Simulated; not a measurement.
# Tm2P2O8N5Y4, a composed functional: a self-consistent calculation at fixed positions

Program: an electronic-structure code (development build), plane waves with its own PAW datasets. The cell is a stack of two films. It was generated, and needn't be a real material.

## Input

Lengths are in Å, energies in eV and positions fractional. Keys for the starting density, mixing and convergence are left out.

```yaml
crystal:
  lattice:
    - [5.87297, -0.010271, 0.010883]
    - [-1.786527, 4.963083, 0.018932]
    - [0.019859, 0.047852, 10.649077]
  atoms:
    - { symbol: Tm, position: [0.961952, 0.814878, 0.28496], spin: 2.0 }
    - { symbol: Tm, position: [0.566047, 0.20469, 0.173247], spin: 2.0 }
    - { symbol: P, position: [0.355673, 0.430188, 0.397914] }
    - { symbol: P, position: [0.179122, 0.599412, 0.056037] }
    - { symbol: O, position: [0.241757, 0.172988, 0.326262] }
    - { symbol: O, position: [0.354205, 0.432247, 0.065451] }
    - { symbol: O, position: [0.596413, 0.532581, 0.325334] }
    - { symbol: O, position: [0.713441, 0.068425, 0.359539] }
    - { symbol: O, position: [0.287721, 0.853088, 0.131826] }
    - { symbol: O, position: [0.815713, 0.959818, 0.097215] }
    - { symbol: O, position: [0.931327, 0.491639, 0.131945] }
    - { symbol: O, position: [0.184146, 0.593314, 0.395383] }
    - { symbol: "N", position: [0.7832, 0.577296, 0.64949] }
    - { symbol: "N", position: [0.184286, 0.274487, 0.556109] }
    - { symbol: "N", position: [0.581375, 0.47454, 0.930365] }
    - { symbol: "N", position: [0.386043, 0.878304, 0.744946] }
    - { symbol: "N", position: [0.981933, 0.173461, 0.83769] }
    - { symbol: "Y", position: [0.385497, 0.375528, 0.744845] }
    - { symbol: "Y", position: [0.989206, 0.678091, 0.837585] }
    - { symbol: "Y", position: [0.191013, 0.77976, 0.554206] }
    - { symbol: "Y", position: [0.587696, 0.972234, 0.93168] }
kpoints:
  mp_grid: { grid: [3, 4, 2], shift: [0.5, 0.0, 0.0] }
magnetization:
  spin_polarized: true
scf:
  occupations: { method: fermi_dirac }
hamiltonian:
  pseudopotentials: { kind: paw }
  xc:
    exchange: { pbe: { weight: 1.0, kappa: 0.648, mu: 0.1129 } }
    correlation: { pbe: { weight: 1.0, beta: 0.0881 } }
basis:
  ecutwfc: 420
```

## Result

- Free energy: -48415.8126 eV per cell, -2305.5149 eV per atom (its zero depends on the PAW datasets)
- Energy extrapolated to zero smearing: -48415.4906 eV per cell
- Valence electrons: 173
- k-points at the start of the run: 14
- Spin: collinear
- Total spin moment of the cell: about 6.9 μB

Electrons near each atom are the smooth valence density's integral over a sphere (radii in Å: Tm 1.40, P 1.39, O 0.95, N 1.02, Y 1.40). The spheres may overlap, only waves up to 11 Å⁻¹ are summed, and the values aren't ionic charges. The spin moments are the program's own, from other spheres that don't overlap.

| Atom | Electrons | Spin moment, μB |
|---|---|---|
| Tm 1 | 20.99 | 1.69 |
| Tm 2 | 21.08 | 1.71 |
| P 3 | 8.79 | 0.00 |
| P 4 | 8.31 | 0.01 |
| O 5 | 5.98 | 0.03 |
| O 6 | 5.76 | -0.03 |
| O 7 | 5.89 | 0.03 |
| O 8 | 5.38 | 0.70 |
| O 9 | 5.98 | 0.03 |
| O 10 | 5.52 | 0.30 |
| O 11 | 5.85 | 0.04 |
| O 12 | 6.00 | 0.02 |
| N 13 | 4.49 | 0.84 |
| N 14 | 4.62 | 0.28 |
| N 15 | 4.56 | -0.01 |
| N 16 | 4.71 | 0.12 |
| N 17 | 4.50 | 0.74 |
| Y 18 | 9.02 | 0.00 |
| Y 19 | 9.01 | -0.01 |
| Y 20 | 9.18 | -0.01 |
| Y 21 | 9.03 | -0.01 |

Long-wave Fourier components of the smooth valence density, as its integral over the cell times exp(-iG·r), in electrons:

| h k l | d, Å | Re | Im |
|---|---|---|---|
| 0 0 1 | 10.649 | 14.5 | -35.0 |
| 1 0 0 | 5.522 | -2.25 | -5.69 |
| 0 0 2 | 5.324 | -28.9 | 0.48 |
| 0 1 0 | 4.960 | 0.20 | 6.71 |
| 1 0 1 | 4.915 | -2.88 | 14.1 |
| 1 0 -1 | 4.889 | -26.8 | 18.5 |
| 1 -1 0 | 4.537 | -2.74 | -27.7 |
| 0 1 1 | 4.512 | 1.82 | -21.3 |
| 0 1 -1 | 4.481 | 7.38 | 3.94 |
| 1 -1 -1 | 4.178 | 7.01 | 1.02 |
| 1 -1 1 | 4.169 | -30.0 | 1.54 |
| 1 0 2 | 3.846 | -7.51 | 2.38 |
| 1 0 -2 | 3.821 | -1.02 | -23.1 |
| 0 1 2 | 3.646 | -19.8 | 1.16 |

This state isn't known to be the ground state. An open f shell has many self-consistent states, and a run often ends in a higher one.
